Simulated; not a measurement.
# Ga2Cl6, r2SCAN: a self-consistent calculation at fixed positions

Program: an electronic-structure code (development build), plane waves with its own PAW datasets. The cell is a known structure type with other elements put in, at an estimated volume. It was generated, and needn't be a real material.

## Input

Lengths are in Å, energies in eV and positions fractional. Keys for the starting density, mixing and convergence are left out.

```yaml
crystal:
  lattice:
    - [6.404628, 0.0, 0.0]
    - [-3.202314, 5.546575, 0.0]
    - [0.0, 0.0, 6.887583]
  atoms:
    - { symbol: Ga, position: [0.3333, 0.6667, 0.25] }
    - { symbol: Ga, position: [0.6666, 0.3333, 0.75] }
    - { symbol: Cl, position: [0.3333, 0.0, 0.25] }
    - { symbol: Cl, position: [0.3333, 0.3333, 0.75] }
    - { symbol: Cl, position: [0.0, 0.3333, 0.25] }
    - { symbol: Cl, position: [0.6667, 0.0, 0.75] }
    - { symbol: Cl, position: [0.6667, 0.6667, 0.25] }
    - { symbol: Cl, position: [0.0, 0.6667, 0.75] }
kpoints:
  mp_grid: { grid: [3, 3, 3], shift: [0.0, 0.0, 0.0] }
magnetization:
  spin_polarized: false
scf:
  occupations: { method: fermi_dirac }
  lower_state_search: "off"
hamiltonian:
  pseudopotentials: { kind: paw }
  xc: r2scan
basis:
  ecutwfc: 500
```

## Result

- Free energy: -14091.3155 eV per cell, -1761.4144 eV per atom (its zero depends on the PAW datasets)
- Energy extrapolated to zero smearing: -14091.3155 eV per cell
- Valence electrons: 68
- k-points at the start of the run: 10
- Spin: not polarised

Electrons near each atom are the smooth valence density's integral over a sphere (radii in Å: Ga 1.40, Cl 1.28). The spheres may overlap, only waves up to 11 Å⁻¹ are summed, and the values aren't ionic charges.

| Atom | Electrons |
|---|---|
| Ga 1 | 12.29 |
| Ga 2 | 12.29 |
| Cl 3 | 6.23 |
| Cl 4 | 6.23 |
| Cl 5 | 6.23 |
| Cl 6 | 6.23 |
| Cl 7 | 6.23 |
| Cl 8 | 6.23 |

Long-wave Fourier components of the smooth valence density, as the integral over the cell of the density times exp(-iG·r), in electrons:

| h k l | d, Å | Re | Im |
|---|---|---|---|
| 0 1 0 | 5.547 | -11.1 | 0.00 |
| 1 0 0 | 5.547 | -11.1 | 0.00 |
| 1 -1 0 | 5.547 | -11.1 | 0.00 |
| 0 1 1 | 4.320 | 18.0 | 0.00 |
| 0 1 -1 | 4.320 | -18.0 | 0.00 |
| 1 0 1 | 4.320 | -18.0 | -0.01 |
| 1 0 -1 | 4.320 | 18.0 | 0.01 |
| 1 -1 1 | 4.320 | 18.0 | 0.01 |
| 1 -1 -1 | 4.320 | -18.0 | -0.01 |
| 0 0 2 | 3.444 | -44.0 | 0.00 |
| 1 1 0 | 3.202 | 6.86 | 0.01 |
| 1 -2 0 | 3.202 | 6.86 | 0.01 |
| 2 -1 0 | 3.202 | 6.86 | 0.01 |
| 0 1 2 | 2.926 | 9.07 | 0.00 |

This state isn't known to be the ground state.
